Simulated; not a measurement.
# Ce2Ag10, PBE: a self-consistent calculation at fixed positions

Program: an electronic-structure code (development build), plane waves with its own PAW datasets. The cell is a known structure type with other elements put in, at an estimated volume. It was generated, and needn't be a real material.

## Input

Lengths are in Å, energies in eV and positions fractional. Keys for the starting density, mixing and convergence are left out.

```yaml
crystal:
  lattice:
    - [5.63722349, 0.0, 4.71662808]
    - [-2.81861174, 4.88198314, 0.0]
    - [5.63722349, 0.0, -4.71662808]
  atoms:
    - { symbol: Ce, position: [0.0, 0.0, 0.0], spin: 1.0 }
    - { symbol: Ce, position: [0.5, 0.0, 0.5], spin: 1.0 }
    - { symbol: Ag, position: [0.16665, 0.6667, 0.16665] }
    - { symbol: Ag, position: [0.66665, 0.6667, 0.66665] }
    - { symbol: Ag, position: [0.3333, 0.3333, 0.3333] }
    - { symbol: Ag, position: [0.8333, 0.3333, 0.8333] }
    - { symbol: Ag, position: [0.0, 0.0, 0.5] }
    - { symbol: Ag, position: [0.5, 0.0, 0.0] }
    - { symbol: Ag, position: [0.0, 0.5, 0.5] }
    - { symbol: Ag, position: [0.5, 0.5, 0.0] }
    - { symbol: Ag, position: [0.25, 0.5, 0.75] }
    - { symbol: Ag, position: [0.75, 0.5, 0.25] }
kpoints:
  mp_grid: { grid: [3, 4, 3], shift: [0.5, 0.0, 0.5] }
magnetization:
  spin_polarized: true
scf:
  occupations: { method: gaussian, width: 0.1579 }
hamiltonian:
  pseudopotentials: { kind: paw }
  xc: pbe
basis:
  ecutwfc: 420
```

## Result

- Free energy: -89057.7511 eV per cell, -7421.4793 eV per atom (its zero depends on the PAW datasets)
- Energy extrapolated to zero smearing: -89057.6135 eV per cell
- Valence electrons: 214
- k-points at the start of the run: 19 (the crystal's symmetry wasn't imposed)
- Spin: collinear

Electrons near each atom are the smooth valence density's integral over a sphere (radii in Å: Ce 1.40, Ag 1.40). The spheres may overlap, only waves up to 11 Å⁻¹ are summed, and the values aren't ionic charges. The spin moments are the program's own, from other spheres that don't overlap.

| Atom | Electrons | Spin moment, μB |
|---|---|---|
| Ce 1 | 9.21 | 1.12 |
| Ce 2 | 9.21 | 1.12 |
| Ag 3 | 18.10 | 0.01 |
| Ag 4 | 18.10 | 0.01 |
| Ag 5 | 18.10 | 0.01 |
| Ag 6 | 18.10 | 0.01 |
| Ag 7 | 18.09 | 0.01 |
| Ag 8 | 18.09 | 0.01 |
| Ag 9 | 18.10 | 0.01 |
| Ag 10 | 18.10 | 0.01 |
| Ag 11 | 18.10 | 0.01 |
| Ag 12 | 18.10 | 0.01 |

Long-wave Fourier components of the smooth valence density, as its integral over the cell times exp(-iG·r), in electrons:

| h k l | d, Å | Re | Im |
|---|---|---|---|
| 0 1 0 | 4.882 | -48.6 | 0.00 |
| 1 0 1 | 4.882 | -48.6 | -0.01 |
| 1 -1 1 | 4.882 | -48.6 | -0.01 |
| 1 0 -1 | 4.717 | -16.3 | 0.00 |
| 1 1 -1 | 3.392 | 11.0 | 0.00 |
| 1 -1 -1 | 3.392 | 11.0 | 0.00 |
| 0 0 2 | 3.392 | 11.0 | -0.01 |
| 2 0 0 | 3.392 | 11.0 | -0.01 |
| 0 1 -2 | 3.392 | 11.0 | 0.01 |
| 2 -1 0 | 3.392 | 11.0 | -0.01 |
| 1 1 1 | 2.819 | 32.1 | 0.02 |
| 1 -2 1 | 2.819 | 32.1 | 0.02 |
| 2 -1 2 | 2.819 | 32.1 | 0.03 |
| 0 2 0 | 2.441 | 48.3 | 0.00 |

This state isn't known to be the ground state. An open f shell has many self-consistent states, and a run often ends in a higher one.
